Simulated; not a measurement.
# Cd2P8, PBE: a self-consistent calculation at fixed positions

Program: an electronic-structure code (development build), plane waves with its own PAW datasets. The cell is strained, with displaced atoms. It was generated, and needn't be a real material.

## Input

Lengths are in Å, energies in eV and positions fractional. Keys for the starting density, mixing and convergence are left out.

```yaml
crystal:
  lattice:
    - [5.400837, -0.044168, -0.110493]
    - [-0.043498, 5.255081, 0.033716]
    - [1.133186, 0.038521, 7.570045]
  atoms:
    - { symbol: Cd, position: [0.997899, 0.02818, 0.020211] }
    - { symbol: Cd, position: [0.010584, 0.482674, 0.507057] }
    - { symbol: P, position: [0.270035, 0.287892, 0.769618] }
    - { symbol: P, position: [0.721616, 0.824925, 0.734424] }
    - { symbol: P, position: [0.761969, 0.704373, 0.255076] }
    - { symbol: P, position: [0.230771, 0.208439, 0.273642] }
    - { symbol: P, position: [0.379551, 0.891697, 0.407703] }
    - { symbol: P, position: [0.577684, 0.396056, 0.098191] }
    - { symbol: P, position: [0.633836, 0.104774, 0.587136] }
    - { symbol: P, position: [0.406426, 0.601931, 0.878999] }
kpoints:
  mp_grid: { grid: [4, 4, 3], shift: [0.5, 0.5, 0.5] }
magnetization:
  spin_polarized: false
scf:
  occupations: { method: fermi_dirac }
  lower_state_search: "off"
hamiltonian:
  pseudopotentials: { kind: paw }
  xc: pbe
basis:
  ecutwfc: 420
```

## Result

- Free energy: -22553.4350 eV per cell, -2255.3435 eV per atom (its zero depends on the PAW datasets)
- Energy extrapolated to zero smearing: -22553.4169 eV per cell
- Valence electrons: 80
- k-points at the start of the run: 24
- Spin: not polarised

Electrons near each atom are the smooth valence density's integral over a sphere (radii in Å: Cd 1.40, P 1.39). The spheres may overlap, only waves up to 11 Å⁻¹ are summed, and the values aren't ionic charges.

| Atom | Electrons |
|---|---|
| Cd 1 | 18.69 |
| Cd 2 | 18.73 |
| P 3 | 4.71 |
| P 4 | 4.92 |
| P 5 | 4.40 |
| P 6 | 4.67 |
| P 7 | 4.56 |
| P 8 | 4.52 |
| P 9 | 4.85 |
| P 10 | 4.90 |

Long-wave Fourier components of the smooth valence density, as its integral over the cell times exp(-iG·r), in electrons:

| h k l | d, Å | Re | Im |
|---|---|---|---|
| 0 0 1 | 7.591 | -1.40 | -1.14 |
| 1 0 0 | 5.357 | 23.1 | -1.01 |
| 0 1 0 | 5.254 | 0.43 | -5.17 |
| 1 0 1 | 4.667 | -0.82 | -2.29 |
| 0 1 1 | 4.346 | 23.7 | -3.88 |
| 0 1 -1 | 4.295 | 24.4 | 0.77 |
| 1 0 -1 | 4.135 | -0.39 | 3.49 |
| 0 0 2 | 3.796 | 23.1 | -3.96 |
| 1 -1 0 | 3.785 | 6.47 | 6.55 |
| 1 1 0 | 3.718 | -5.43 | -2.58 |
| 1 -1 1 | 3.503 | 28.1 | -2.89 |
| 1 1 1 | 3.475 | 28.0 | -3.54 |
| 1 0 2 | 3.303 | 32.4 | -5.40 |
| 1 -1 -1 | 3.282 | 37.2 | 2.47 |

This state isn't known to be the ground state.
